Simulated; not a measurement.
# NaScGe2, r2SCAN with spin-orbit coupling: a self-consistent calculation at fixed positions

Program: an electronic-structure code (development build), plane waves with its own PAW datasets. The cell is a known structure type with other elements put in, then strained and with its atoms displaced. It was generated, and needn't be a real material.

## Input

Lengths are in Å, energies in eV and positions fractional. Keys for the starting density, mixing and convergence are left out.

```yaml
crystal:
  lattice:
    - [3.787087, 0.026001, -0.025922]
    - [-1.871026, 3.292317, 0.062893]
    - [-1.93216, 1.191357, 6.871415]
  atoms:
    - { symbol: Na, position: [0.076933, 0.099191, 0.018663] }
    - { symbol: Sc, position: [0.559069, 0.58458, 0.515514] }
    - { symbol: Ge, position: [0.247317, 0.741022, 0.73679] }
    - { symbol: Ge, position: [0.767143, 0.295636, 0.289766] }
kpoints:
  mp_grid: { grid: [6, 6, 3], shift: [0.5, 0.5, 0.0] }
magnetization:
  noncollinear: true
  spin_orbit: true
scf:
  occupations: { method: fermi_dirac }
hamiltonian:
  pseudopotentials: { kind: paw_fr }
  xc: r2scan
basis:
  ecutwfc: 500
```

## Result

- Free energy: -12228.1137 eV per cell, -3057.0284 eV per atom (its zero depends on the PAW datasets)
- Energy extrapolated to zero smearing: -12228.0413 eV per cell
- Valence electrons: 48
- k-points at the start of the run: 54
- Spin: spinor wavefunctions, with every site's spin moment under 0.01 μB

Electrons near each atom are the smooth valence density's integral over a sphere (radii in Å: Na 1.40, Sc 1.40, Ge 1.40). The spheres may overlap, only waves up to 11 Å⁻¹ are summed, and the values aren't ionic charges.

| Atom | Electrons |
|---|---|
| Na 1 | 8.40 |
| Sc 2 | 9.77 |
| Ge 3 | 12.96 |
| Ge 4 | 12.94 |

Long-wave Fourier components of the smooth valence density, as its integral over the cell times exp(-iG·r), in electrons:

| h k l | d, Å | Re | Im |
|---|---|---|---|
| 0 0 1 | 6.839 | -5.62 | 0.33 |
| 0 0 2 | 3.420 | -5.72 | 0.28 |
| 1 0 0 | 3.265 | 1.07 | -0.76 |
| 0 1 0 | 3.247 | -3.68 | -0.13 |
| 1 -1 -1 | 3.239 | 5.62 | 0.86 |
| 0 1 1 | 3.173 | -8.11 | -4.82 |
| 1 0 -1 | 3.143 | -7.08 | -4.98 |
| 1 -1 0 | 3.088 | -6.44 | 0.61 |
| 1 -1 -2 | 2.789 | 27.7 | 8.29 |
| 1 0 1 | 2.782 | 28.4 | -8.57 |
| 0 1 -1 | 2.740 | 29.1 | -6.08 |
| 0 1 2 | 2.612 | 8.22 | -3.43 |
| 1 0 -2 | 2.570 | 5.33 | 0.01 |
| 1 -1 1 | 2.522 | 1.84 | -0.21 |

A later search on this cell and these settings reached a state 1.3 meV per atom lower, so the state above isn't the ground state.
